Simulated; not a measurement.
# F3KMn, RPBE: a self-consistent calculation at fixed positions

Program: an electronic-structure code (development build), plane waves with its own PAW datasets. The cell is strained, with displaced atoms. It was generated, and needn't be a real material.

## Input

Lengths are in Å, energies in eV and positions fractional. Keys for the starting density, mixing and convergence are left out.

```yaml
crystal:
  lattice:
    - [4.056539, 0.063562, 0.001091]
    - [0.063562, 4.120768, -0.12387]
    - [0.001091, -0.12387, 4.216256]
  atoms:
    - { symbol: F, position: [0.508092, 0.001752, 0.998732] }
    - { symbol: F, position: [0.001412, 0.503886, 0.003042] }
    - { symbol: F, position: [0.007203, 0.003332, 0.501426] }
    - { symbol: K, position: [0.496382, 0.508813, 0.499678] }
    - { symbol: Mn, position: [0.00567, 0.999229, 0.0004] }
kpoints:
  mp_grid: { grid: [5, 5, 4], shift: [0.0, 0.5, 0.0] }
magnetization:
  spin_polarized: true
scf:
  occupations: { method: gaussian, width: 0.0106 }
hamiltonian:
  pseudopotentials: { kind: paw }
  xc: rpbe
basis:
  ecutwfc: 420
```

## Result

- Free energy: -7881.1986 eV per cell, -1576.2397 eV per atom (its zero depends on the PAW datasets)
- Energy extrapolated to zero smearing: -7881.1986 eV per cell
- Valence electrons: 45
- k-points at the start of the run: 51
- Spin: collinear
- Total spin moment of the cell: about 5.0 μB

Electrons near each atom are the smooth valence density's integral over a sphere (radii in Å: F 0.96, K 1.40, Mn 1.40). The spheres may overlap, only waves up to 11 Å⁻¹ are summed, and the values aren't ionic charges. The spin moments are the program's own, from other spheres that don't overlap.

| Atom | Electrons | Spin moment, μB |
|---|---|---|
| F 1 | 6.76 | 0.08 |
| F 2 | 6.75 | 0.08 |
| F 3 | 6.74 | 0.08 |
| K 4 | 7.83 | 0.00 |
| Mn 5 | 14.39 | 4.08 |

Long-wave Fourier components of the smooth valence density, as its integral over the cell times exp(-iG·r), in electrons:

| h k l | d, Å | Re | Im |
|---|---|---|---|
| 0 0 1 | 4.211 | 11.9 | -0.06 |
| 0 1 0 | 4.114 | 11.9 | 0.36 |
| 1 0 0 | 4.055 | 11.8 | -0.59 |
| 0 1 -1 | 3.034 | 9.92 | -0.23 |
| 1 1 0 | 2.934 | 9.70 | -0.32 |
| 1 0 1 | 2.924 | 9.67 | 0.11 |
| 1 0 -1 | 2.918 | 9.66 | 0.34 |
| 0 1 1 | 2.859 | 9.50 | 0.15 |
| 1 -1 0 | 2.844 | 9.46 | -0.03 |
| 1 1 -1 | 2.455 | -9.53 | 0.57 |
| 1 -1 1 | 2.405 | -9.33 | -0.38 |
| 1 1 1 | 2.362 | -9.12 | 0.68 |
| 1 -1 -1 | 2.312 | -8.90 | -0.48 |
| 0 0 2 | 2.105 | 24.0 | -0.20 |

This state isn't known to be the ground state.
